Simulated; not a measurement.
# Si2Li2Ga2La2S4Rb2, r2SCAN: a self-consistent calculation at fixed positions

Program: an electronic-structure code (development build), plane waves with its own PAW datasets. The cell is a stack of two films. It was generated, and needn't be a real material.

## Input

Lengths are in Å, energies in eV and positions fractional. Keys for the starting density, mixing and convergence are left out.

```yaml
crystal:
  lattice:
    - [4.400612, -0.119337, 0.09061]
    - [2.303655, -3.873901, 0.004582]
    - [0.477619, 0.247865, 22.917708]
  atoms:
    - { symbol: Si, position: [0.228655, 0.098369, 0.116629] }
    - { symbol: Si, position: [0.558332, 0.43538, 0.271732] }
    - { symbol: Li, position: [0.569939, 0.410637, 0.038979] }
    - { symbol: Li, position: [0.918489, 0.774222, 0.196447] }
    - { symbol: Ga, position: [0.918752, 0.745423, 0.079155] }
    - { symbol: Ga, position: [0.252881, 0.065588, 0.22961] }
    - { symbol: La, position: [0.167385, 0.860478, 0.436925] }
    - { symbol: La, position: [0.796424, 0.53257, 0.776705] }
    - { symbol: S, position: [0.818582, 0.531764, 0.509845] }
    - { symbol: S, position: [0.471231, 0.18891, 0.850294] }
    - { symbol: S, position: [0.489816, 0.212912, 0.377058] }
    - { symbol: S, position: [0.204241, 0.849271, 0.713236] }
    - { symbol: Rb, position: [0.521938, 0.193393, 0.607659] }
    - { symbol: Rb, position: [0.182396, 0.851034, 0.941258] }
kpoints:
  mp_grid: { grid: [5, 5, 1], shift: [0.0, 0.5, 0.0] }
magnetization:
  spin_polarized: false
scf:
  occupations: { method: methfessel_paxton, width: 0.2966 }
  lower_state_search: "off"
hamiltonian:
  pseudopotentials: { kind: paw }
  xc: r2scan
basis:
  ecutwfc: 500
```

## Result

- Free energy: -31992.4025 eV per cell, -2285.1716 eV per atom (its zero depends on the PAW datasets)
- Energy extrapolated to zero smearing: -31992.4078 eV per cell
- Valence electrons: 104
- k-points at the start of the run: 13
- Spin: not polarised

Electrons near each atom are the smooth valence density's integral over a sphere (radii in Å: Si 1.40, Li 1.40, Ga 1.40, La 1.40, S 1.32, Rb 1.40). The spheres may overlap, only waves up to 11 Å⁻¹ are summed, and the values aren't ionic charges.

| Atom | Electrons |
|---|---|
| Si 1 | 3.06 |
| Si 2 | 2.90 |
| Li 3 | 2.56 |
| Li 4 | 2.68 |
| Ga 5 | 12.02 |
| Ga 6 | 11.99 |
| La 7 | 8.09 |
| La 8 | 8.10 |
| S 9 | 5.31 |
| S 10 | 5.32 |
| S 11 | 5.34 |
| S 12 | 5.38 |
| Rb 13 | 7.47 |
| Rb 14 | 7.49 |

Long-wave Fourier components of the smooth valence density, as its integral over the cell times exp(-iG·r), in electrons:

| h k l | d, Å | Re | Im |
|---|---|---|---|
| 0 0 1 | 22.898 | 4.40 | -7.03 |
| 0 0 2 | 11.449 | -3.64 | -3.73 |
| 0 0 3 | 7.633 | -8.84 | -8.83 |
| 0 0 4 | 5.725 | 6.27 | 0.30 |
| 0 0 5 | 4.580 | 4.35 | -13.7 |
| 1 1 0 | 3.899 | -2.24 | 0.96 |
| 1 1 1 | 3.860 | -4.33 | 8.60 |
| 1 1 -1 | 3.828 | -1.78 | -0.81 |
| 0 0 6 | 3.816 | -26.1 | -3.75 |
| 0 1 0 | 3.809 | 11.5 | 6.78 |
| 0 1 -1 | 3.772 | 0.90 | 21.0 |
| 0 1 1 | 3.744 | 2.01 | 0.58 |
| 1 1 2 | 3.720 | 12.1 | 23.0 |
| 1 0 0 | 3.718 | 3.85 | -9.09 |

This state isn't known to be the ground state.
